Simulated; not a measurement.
# O5Mn3, r2SCAN: a self-consistent calculation at fixed positions

Program: an electronic-structure code (development build), plane waves with its own PAW datasets. The system is an isolated atom, molecule or cluster in a periodic box.

## Input

Lengths are in Å, energies in eV and positions fractional. Keys for the starting density, mixing and convergence are left out.

```yaml
crystal:
  lattice:
    - [12.320182, 0.0, 0.0]
    - [0.0, 12.320182, 0.0]
    - [0.0, 0.0, 12.320182]
  atoms:
    - { symbol: O, position: [0.5, 0.5, 0.5] }
    - { symbol: Mn, position: [0.506938884, 0.333466778, 0.493061116], spin: 4.5 }
    - { symbol: Mn, position: [0.333466778, 0.506938884, 0.493061116], spin: 4.5 }
    - { symbol: Mn, position: [0.506938884, 0.506938884, 0.666533222], spin: 4.5 }
    - { symbol: O, position: [0.340405662, 0.5, 0.659594338] }
    - { symbol: O, position: [0.5, 0.340405662, 0.659594338] }
    - { symbol: O, position: [0.673472106, 0.326527894, 0.486122231] }
    - { symbol: O, position: [0.513877769, 0.326527894, 0.326527894] }
kpoints:
  mp_grid: { grid: [1, 1, 1], shift: [0.0, 0.0, 0.0] }
magnetization:
  spin_polarized: true
scf:
  occupations: { method: fermi_dirac, width: 0.0157 }
hamiltonian:
  pseudopotentials: { kind: paw }
  xc: r2scan
total_charge: -1
basis:
  ecutwfc: 500
```

## Result

- Free energy: -14545.5034 eV per cell, -1818.1879 eV per atom (its zero depends on the PAW datasets)
- Energy extrapolated to zero smearing: -14545.5034 eV per cell
- Valence electrons: 76
- k-points at the start of the run: 1
- Spin: collinear
- Total spin moment of the cell: about 12.0 μB

Electrons near each atom are the smooth valence density's integral over a sphere (radii in Å: O 0.95, Mn 1.40). The spheres may overlap, only waves up to 11 Å⁻¹ are summed, and the values aren't ionic charges. The spin moments are the program's own, from other spheres that don't overlap.

| Atom | Electrons | Spin moment, μB |
|---|---|---|
| O 1 | 5.62 | 0.14 |
| Mn 2 | 14.22 | 3.54 |
| Mn 3 | 13.93 | 3.99 |
| Mn 4 | 14.07 | 3.83 |
| O 5 | 5.51 | -0.08 |
| O 6 | 5.49 | -0.31 |
| O 7 | 5.30 | -0.95 |
| O 8 | 5.32 | -0.88 |

Long-wave Fourier components of the smooth valence density, as its integral over the cell times exp(-iG·r), in electrons:

| h k l | d, Å | Re | Im |
|---|---|---|---|
| 0 0 1 | 12.320 | -57.7 | 15.6 |
| 0 1 0 | 12.320 | -57.4 | -27.4 |
| 1 0 0 | 12.320 | -60.5 | -10.5 |
| 0 1 1 | 8.712 | 41.2 | 5.28 |
| 0 1 -1 | 8.712 | 44.9 | 37.9 |
| 1 0 1 | 8.712 | 48.8 | -5.06 |
| 1 0 -1 | 8.712 | 40.0 | 21.7 |
| 1 1 0 | 8.712 | 50.8 | 37.8 |
| 1 -1 0 | 8.712 | 38.2 | -10.3 |
| 1 1 1 | 7.113 | -40.5 | -16.8 |
| 1 1 -1 | 7.113 | -35.9 | -43.0 |
| 1 -1 1 | 7.113 | -31.7 | 22.0 |
| 1 -1 -1 | 7.113 | -21.0 | -7.63 |
| 0 0 2 | 6.160 | 22.8 | -14.0 |

This state isn't known to be the ground state.
